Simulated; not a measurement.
# K2EuAlF5, PBE: a self-consistent calculation at fixed positions

Program: an electronic-structure code (development build), plane waves with its own PAW datasets. The cell is a crystal's, with a point defect. It was generated, and needn't be a real material.

## Input

Lengths are in Å, energies in eV and positions fractional. Keys for the starting density, mixing and convergence are left out.

```yaml
crystal:
  lattice:
    - [-0.003757, 4.084221, 4.082651]
    - [4.098013, -0.011221, 4.090115]
    - [4.101737, 4.095409, -0.014945]
  atoms:
    - { symbol: K, position: [0.265898, 0.197049, 0.243549] }
    - { symbol: K, position: [0.77126, 0.717666, 0.744011] }
    - { symbol: Eu, position: [0.533504, 0.490709, 0.45395] }
    - { symbol: Al, position: [0.018865, 0.00762, 0.982229] }
    - { symbol: F, position: [0.738713, 0.268062, 0.193066] }
    - { symbol: F, position: [0.25392, 0.76004, 0.220337] }
    - { symbol: F, position: [0.215559, 0.774162, 0.798819] }
    - { symbol: F, position: [0.753137, 0.233436, 0.756104] }
    - { symbol: F, position: [0.25373, 0.253488, 0.735402] }
kpoints:
  mp_grid: { grid: [4, 4, 4], shift: [0.0, 0.5, 0.0] }
magnetization:
  spin_polarized: false
scf:
  occupations: { method: fermi_dirac }
  lower_state_search: "off"
hamiltonian:
  pseudopotentials: { kind: paw }
  xc: pbe
basis:
  ecutwfc: 420
```

## Result

- Free energy: -16422.2632 eV per cell, -1824.6959 eV per atom (its zero depends on the PAW datasets)
- Energy extrapolated to zero smearing: -16421.8115 eV per cell
- Valence electrons: 73
- k-points at the start of the run: 32
- Spin: not polarised

Electrons near each atom are the smooth valence density's integral over a sphere (radii in Å: K 1.40, Eu 1.40, Al 1.40, F 0.96). The spheres may overlap, only waves up to 11 Å⁻¹ are summed, and the values aren't ionic charges.

| Atom | Electrons |
|---|---|
| K 1 | 7.89 |
| K 2 | 7.90 |
| Eu 3 | 15.36 |
| Al 4 | 3.32 |
| F 5 | 6.82 |
| F 6 | 6.79 |
| F 7 | 6.79 |
| F 8 | 6.76 |
| F 9 | 6.77 |

Long-wave Fourier components of the smooth valence density, as its integral over the cell times exp(-iG·r), in electrons:

| h k l | d, Å | Re | Im |
|---|---|---|---|
| 0 0 1 | 4.742 | -6.08 | 2.69 |
| 0 1 0 | 4.737 | -9.62 | -6.64 |
| 1 0 0 | 4.725 | -10.4 | -3.37 |
| 1 1 1 | 4.719 | -8.45 | -7.94 |
| 0 1 1 | 4.102 | 7.70 | 3.26 |
| 1 0 1 | 4.095 | 6.54 | 3.70 |
| 1 1 0 | 4.094 | 18.9 | -3.31 |
| 0 1 -1 | 2.903 | 13.2 | -0.31 |
| 1 0 -1 | 2.900 | 13.7 | -7.59 |
| 1 -1 0 | 2.898 | 3.03 | -8.70 |
| 1 1 2 | 2.898 | 4.55 | 4.78 |
| 1 2 1 | 2.895 | 13.3 | 8.12 |
| 2 1 1 | 2.887 | 13.6 | 1.33 |
| 0 1 2 | 2.475 | -12.5 | 0.45 |

This state isn't known to be the ground state.
